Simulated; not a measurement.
# K2SeCl6, PBE: a self-consistent calculation at fixed positions

Program: an electronic-structure code (development build), plane waves with its own PAW datasets. The cell is a known structure type with other elements put in, at an estimated volume. It was generated, and needn't be a real material.

## Input

Lengths are in Å, energies in eV and positions fractional. Keys for the starting density, mixing and convergence are left out.

```yaml
crystal:
  lattice:
    - [0.0, 5.011988, 5.011988]
    - [5.011988, 0.0, 5.011988]
    - [5.011988, 5.011988, 0.0]
  atoms:
    - { symbol: K, position: [0.25, 0.25, 0.25] }
    - { symbol: K, position: [0.75, 0.75, 0.75] }
    - { symbol: Se, position: [0.0, 0.0, 0.0] }
    - { symbol: Cl, position: [0.755, 0.245, 0.245] }
    - { symbol: Cl, position: [0.245, 0.755, 0.245] }
    - { symbol: Cl, position: [0.245, 0.755, 0.755] }
    - { symbol: Cl, position: [0.755, 0.245, 0.755] }
    - { symbol: Cl, position: [0.245, 0.245, 0.755] }
    - { symbol: Cl, position: [0.755, 0.755, 0.245] }
kpoints:
  mp_grid: { grid: [3, 3, 3], shift: [0.0, 0.0, 0.0] }
magnetization:
  spin_polarized: false
scf:
  occupations: { method: cold, width: 0.0253 }
  lower_state_search: "off"
hamiltonian:
  pseudopotentials: { kind: paw }
  xc: pbe
basis:
  ecutwfc: 420
```

## Result

- Free energy: -15031.6044 eV per cell, -1670.1783 eV per atom (its zero depends on the PAW datasets)
- Energy extrapolated to zero smearing: -15031.6044 eV per cell
- Valence electrons: 76
- k-points at the start of the run: 4
- Spin: not polarised

Electrons near each atom are the smooth valence density's integral over a sphere (radii in Å: K 1.40, Se 1.40, Cl 1.28). The spheres may overlap, only waves up to 11 Å⁻¹ are summed, and the values aren't ionic charges.

| Atom | Electrons |
|---|---|
| K 1 | 7.79 |
| K 2 | 7.79 |
| Se 3 | 14.72 |
| Cl 4 | 6.16 |
| Cl 5 | 6.16 |
| Cl 6 | 6.16 |
| Cl 7 | 6.16 |
| Cl 8 | 6.16 |
| Cl 9 | 6.16 |

Long-wave Fourier components of the smooth valence density, as its integral over the cell times exp(-iG·r), in electrons:

| h k l | d, Å | Re | Im |
|---|---|---|---|
| 0 0 1 | 5.787 | 15.0 | 0.00 |
| 0 1 0 | 5.787 | 15.0 | 0.00 |
| 1 0 0 | 5.787 | 15.0 | 0.00 |
| 1 1 1 | 5.787 | 15.0 | 0.00 |
| 0 1 1 | 5.012 | 10.5 | 0.00 |
| 1 0 1 | 5.012 | 10.5 | 0.00 |
| 1 1 0 | 5.012 | 10.5 | 0.00 |
| 1 2 1 | 3.544 | 14.4 | 0.00 |
| 2 1 1 | 3.544 | 14.4 | 0.00 |
| 0 1 -1 | 3.544 | 14.4 | 0.00 |
| 1 0 -1 | 3.544 | 14.4 | 0.00 |
| 1 1 2 | 3.544 | 14.4 | 0.00 |
| 1 -1 0 | 3.544 | 14.4 | 0.00 |
| 0 1 2 | 3.022 | 10.4 | 0.00 |

This state isn't known to be the ground state.
